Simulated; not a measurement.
# Sm2Cs2Se6Zn2, PBE: a self-consistent calculation at fixed positions

Program: an electronic-structure code (development build), plane waves with its own PAW datasets. The cell is strained, with displaced atoms. It was generated, and needn't be a real material.

## Input

Lengths are in Å, energies in eV and positions fractional. Keys for the starting density, mixing and convergence are left out.

```yaml
crystal:
  lattice:
    - [4.130449, -0.004457, 0.006786]
    - [2.073596, -7.760754, -0.013193]
    - [-0.017966, -0.023378, -11.091254]
  atoms:
    - { symbol: Sm, position: [0.002489, 0.03367, 0.988504] }
    - { symbol: Sm, position: [0.992671, 0.033529, 0.45891] }
    - { symbol: Cs, position: [0.754529, 0.490587, 0.768378] }
    - { symbol: Cs, position: [0.248071, 0.406254, 0.228221] }
    - { symbol: Se, position: [0.37651, 0.250531, 0.92307] }
    - { symbol: Se, position: [0.573542, 0.77711, 0.412391] }
    - { symbol: Se, position: [0.649627, 0.731844, 0.061608] }
    - { symbol: Se, position: [0.402292, 0.239633, 0.57517] }
    - { symbol: Se, position: [0.001369, 0.8904, 0.764318] }
    - { symbol: Se, position: [0.011912, 0.108798, 0.235666] }
    - { symbol: Zn, position: [0.41261, 0.074245, 0.746234] }
    - { symbol: Zn, position: [0.527296, 0.920428, 0.253654] }
kpoints:
  mp_grid: { grid: [5, 3, 2], shift: [0.0, 0.5, 0.5] }
magnetization:
  spin_polarized: false
scf:
  occupations: { method: fermi_dirac }
  lower_state_search: "off"
hamiltonian:
  pseudopotentials: { kind: paw }
  xc: pbe
basis:
  ecutwfc: 420
```

## Result

- Free energy: -67287.0546 eV per cell, -5607.2545 eV per atom (its zero depends on the PAW datasets)
- Energy extrapolated to zero smearing: -67286.2441 eV per cell
- Valence electrons: 170
- k-points at the start of the run: 15
- Spin: not polarised

Electrons near each atom are the smooth valence density's integral over a sphere (radii in Å: Sm 1.40, Cs 1.40, Se 1.40, Zn 1.40). The spheres may overlap, only waves up to 11 Å⁻¹ are summed, and the values aren't ionic charges.

| Atom | Electrons |
|---|---|
| Sm 1 | 13.75 |
| Sm 2 | 13.79 |
| Cs 3 | 6.72 |
| Cs 4 | 6.75 |
| Se 5 | 15.22 |
| Se 6 | 15.29 |
| Se 7 | 14.92 |
| Se 8 | 15.15 |
| Se 9 | 15.09 |
| Se 10 | 15.40 |
| Zn 11 | 11.47 |
| Zn 12 | 11.78 |

Long-wave Fourier components of the smooth valence density, as the integral over the cell of the density times exp(-iG·r), in electrons:

| h k l | d, Å | Re | Im |
|---|---|---|---|
| 0 0 1 | 11.091 | 5.86 | -2.41 |
| 0 1 0 | 7.758 | 59.1 | -10.3 |
| 0 1 1 | 6.370 | 10.2 | -3.03 |
| 0 1 -1 | 6.345 | -18.5 | 4.30 |
| 0 0 2 | 5.546 | -4.14 | 10.8 |
| 0 1 2 | 4.521 | -11.8 | 7.99 |
| 0 1 -2 | 4.503 | -2.00 | -11.4 |
| 1 1 0 | 3.994 | -14.5 | -9.53 |
| 1 0 0 | 3.989 | -8.68 | -4.49 |
| 0 2 0 | 3.879 | -7.95 | -3.94 |
| 1 1 -1 | 3.760 | 27.0 | -1.19 |
| 1 0 -1 | 3.759 | -4.22 | 3.25 |
| 1 1 1 | 3.755 | -28.8 | -0.11 |
| 1 0 1 | 3.749 | 18.0 | 1.73 |

This state isn't known to be the ground state. Spin polarisation was switched off, and a magnetic state may lie much lower.
